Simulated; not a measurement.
# Bi16Ce8Au8, PBEsol: a self-consistent calculation at fixed positions

Program: an electronic-structure code (development build), plane waves with its own PAW datasets. The cell is a crystal's, with a point defect. It was generated, and needn't be a real material.

## Input

Lengths are in Å, energies in eV and positions fractional. Keys for the starting density, mixing and convergence are left out.

```yaml
crystal:
  lattice:
    - [9.369933, 4.786917, 0.124303]
    - [0.085371, 9.403092, -0.029107]
    - [4.812702, 0.011435, 9.930774]
  atoms:
    - { symbol: Bi, position: [0.20309, 0.026522, 0.816233] }
    - { symbol: Bi, position: [0.225047, 0.494007, 0.83194] }
    - { symbol: Bi, position: [0.701523, 0.272553, 0.831984] }
    - { symbol: Bi, position: [0.749225, 0.793993, 0.797588] }
    - { symbol: Bi, position: [0.311146, 0.204502, 0.154808] }
    - { symbol: Bi, position: [0.250417, 0.751317, 0.185716] }
    - { symbol: Bi, position: [0.866107, 0.453272, 0.196751] }
    - { symbol: Bi, position: [0.813324, 0.958436, 0.178255] }
    - { symbol: Ce, position: [0.534379, 0.123395, 0.737434] }
    - { symbol: Au, position: [0.497762, 0.635239, 0.784219] }
    - { symbol: Ce, position: [0.001861, 0.394035, 0.744759] }
    - { symbol: Ce, position: [0.974197, 0.92283, 0.774256] }
    - { symbol: Ce, position: [0.992242, 0.115708, 0.205366] }
    - { symbol: Ce, position: [0.011382, 0.63643, 0.231253] }
    - { symbol: Ce, position: [0.525985, 0.392217, 0.232357] }
    - { symbol: Ce, position: [0.543849, 0.886818, 0.223705] }
    - { symbol: Bi, position: [0.136206, 0.088969, 0.483232] }
    - { symbol: Bi, position: [0.098549, 0.598679, 0.505036] }
    - { symbol: Bi, position: [0.571242, 0.314842, 0.517155] }
    - { symbol: Bi, position: [0.62065, 0.852806, 0.496289] }
    - { symbol: Bi, position: [0.388672, 0.165756, 0.485023] }
    - { symbol: Bi, position: [0.403506, 0.675504, 0.489587] }
    - { symbol: Bi, position: [0.892937, 0.4483, 0.487029] }
    - { symbol: Bi, position: [0.903351, 0.950657, 0.480661] }
    - { symbol: Au, position: [0.405376, 0.409555, 0.988016] }
    - { symbol: Au, position: [0.335951, 0.930694, 0.042451] }
    - { symbol: Au, position: [0.87302, 0.188394, 0.985945] }
    - { symbol: Ce, position: [0.89011, 0.675224, 0.976926] }
    - { symbol: Au, position: [0.148276, 0.315609, 0.011178] }
    - { symbol: Au, position: [0.138598, 0.816625, 0.003532] }
    - { symbol: Au, position: [0.627627, 0.067511, 0.984724] }
    - { symbol: Au, position: [0.613492, 0.58343, 0.992045] }
kpoints:
  mp_grid: { grid: [2, 3, 2], shift: [0.0, 0.0, 0.5] }
magnetization:
  spin_polarized: false
scf:
  occupations: { method: gaussian, width: 0.1419 }
  lower_state_search: "off"
hamiltonian:
  pseudopotentials: { kind: paw }
  xc: pbesol
basis:
  ecutwfc: 420
```

## Result

- Free energy: -351812.5808 eV per cell, -10994.1431 eV per atom (its zero depends on the PAW datasets)
- Energy extrapolated to zero smearing: -351812.3104 eV per cell
- Valence electrons: 488
- k-points at the start of the run: 6
- Spin: not polarised

Electrons near each atom are the smooth valence density's integral over a sphere (radii in Å: Bi 1.40, Ce 1.40, Au 1.40). The spheres may overlap, only waves up to 11 Å⁻¹ are summed, and the values aren't ionic charges.

| Atom | Electrons |
|---|---|
| Bi 1 | 12.87 |
| Bi 2 | 13.04 |
| Bi 3 | 13.10 |
| Bi 4 | 13.06 |
| Bi 5 | 13.03 |
| Bi 6 | 13.08 |
| Bi 7 | 13.17 |
| Bi 8 | 13.09 |
| Ce 9 | 9.39 |
| Au 10 | 17.62 |
| Ce 11 | 9.35 |
| Ce 12 | 9.42 |
| Ce 13 | 9.49 |
| Ce 14 | 9.47 |
| Ce 15 | 9.24 |
| Ce 16 | 9.37 |
| Bi 17 | 12.85 |
| Bi 18 | 12.86 |
| Bi 19 | 12.91 |
| Bi 20 | 12.89 |
| Bi 21 | 12.97 |
| Bi 22 | 12.80 |
| Bi 23 | 12.82 |
| Bi 24 | 12.88 |
| Au 25 | 17.98 |
| Au 26 | 17.99 |
| Au 27 | 17.95 |
| Ce 28 | 9.68 |
| Au 29 | 18.10 |
| Au 30 | 17.99 |
| Au 31 | 18.05 |
| Au 32 | 17.78 |

Long-wave Fourier components of the smooth valence density, as the integral over the cell of the density times exp(-iG·r), in electrons:

| h k l | d, Å | Re | Im |
|---|---|---|---|
| 0 0 1 | 9.858 | 84.1 | 3.55 |
| 1 0 1 | 8.528 | -13.7 | -26.0 |
| 1 0 0 | 8.332 | -4.71 | -7.94 |
| 1 1 0 | 8.257 | 9.61 | 6.50 |
| 0 1 0 | 8.122 | 11.1 | -5.57 |
| 1 1 1 | 7.137 | 16.1 | 4.67 |
| 0 1 -1 | 7.101 | -0.10 | 2.24 |
| 1 1 -1 | 5.746 | 24.8 | -11.9 |
| 0 1 1 | 5.673 | 4.18 | -20.2 |
| 1 0 2 | 5.449 | -25.0 | -24.1 |
| 1 0 -1 | 5.297 | 7.03 | 5.72 |
| 2 1 1 | 5.198 | -3.98 | -5.72 |
| 1 -1 1 | 5.117 | -9.08 | 22.2 |
| 0 0 2 | 4.929 | 79.5 | 5.20 |

This state isn't known to be the ground state. Spin polarisation was switched off, and a magnetic state may lie much lower.
